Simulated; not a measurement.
# I2, a composed functional: a self-consistent calculation at fixed positions

Program: an electronic-structure code (development build), plane waves with its own PAW datasets. The cell is a known structure type with other elements put in, at an estimated volume. It was generated, and needn't be a real material.

## Input

Lengths are in Å, energies in eV and positions fractional. Keys for the starting density, mixing and convergence are left out.

```yaml
crystal:
  lattice:
    - [0.0, 0.0, 3.609759]
    - [3.352829, -3.186497, 1.804879]
    - [3.352829, 3.186497, -1.804879]
  atoms:
    - { symbol: I, position: [0.443, 0.75, 0.25] }
    - { symbol: I, position: [0.557, 0.25, 0.75] }
kpoints:
  mp_grid: { grid: [4, 2, 2], shift: [0, 0, 0] }
magnetization:
  spin_polarized: false
scf:
  occupations: { method: fermi_dirac, width: 0.043 }
hamiltonian:
  pseudopotentials: { kind: paw }
  xc: { exchange: pbe, correlation: pbe, exx: { coeff: 0.216 } }
basis:
  ecutwfc: 420
```

## Result

The hybrid ran on the mesh above. Its free energy and density were then corrected to a 6×4×4 mesh, by adding the change that a PBE run showed between the two meshes.

- Free energy: -15031.0796 eV per cell, -7515.5398 eV per atom (its zero depends on the PAW datasets)
- Valence electrons: 34
- k-points at the start of the run: 9
- Spin: not polarised

Electrons near each atom are the smooth valence density's integral over a sphere (radii in Å: I 1.40). The spheres may overlap, only waves up to 11 Å⁻¹ are summed, and the values aren't ionic charges.

| Atom | Electrons |
|---|---|
| I 1 | 14.89 |
| I 2 | 14.89 |

Long-wave Fourier components of the smooth valence density, as its integral over the cell times exp(-iG·r), in electrons:

| h k l | d, Å | Re | Im |
|---|---|---|---|
| 0 1 1 | 3.353 | 22.0 | 0.00 |
| 0 1 -1 | 3.187 | -21.1 | 0.00 |
| 1 1 0 | 3.179 | 7.36 | 0.00 |
| 1 0 -1 | 3.179 | 7.36 | 0.00 |
| 1 0 0 | 3.141 | -19.5 | 0.00 |
| 1 1 -1 | 3.141 | 19.5 | 0.00 |
| 0 2 0 | 2.310 | -15.5 | 0.00 |
| 0 0 2 | 2.310 | -15.5 | 0.00 |
| 1 1 1 | 2.292 | -14.3 | 0.00 |
| 1 2 0 | 2.292 | 14.3 | 0.00 |
| 1 -1 -1 | 2.292 | -14.3 | 0.00 |
| 1 0 -2 | 2.292 | 14.3 | 0.00 |
| 1 2 -1 | 2.250 | -5.24 | 0.00 |
| 1 -1 0 | 2.250 | -5.22 | 0.00 |

This state isn't known to be the ground state.
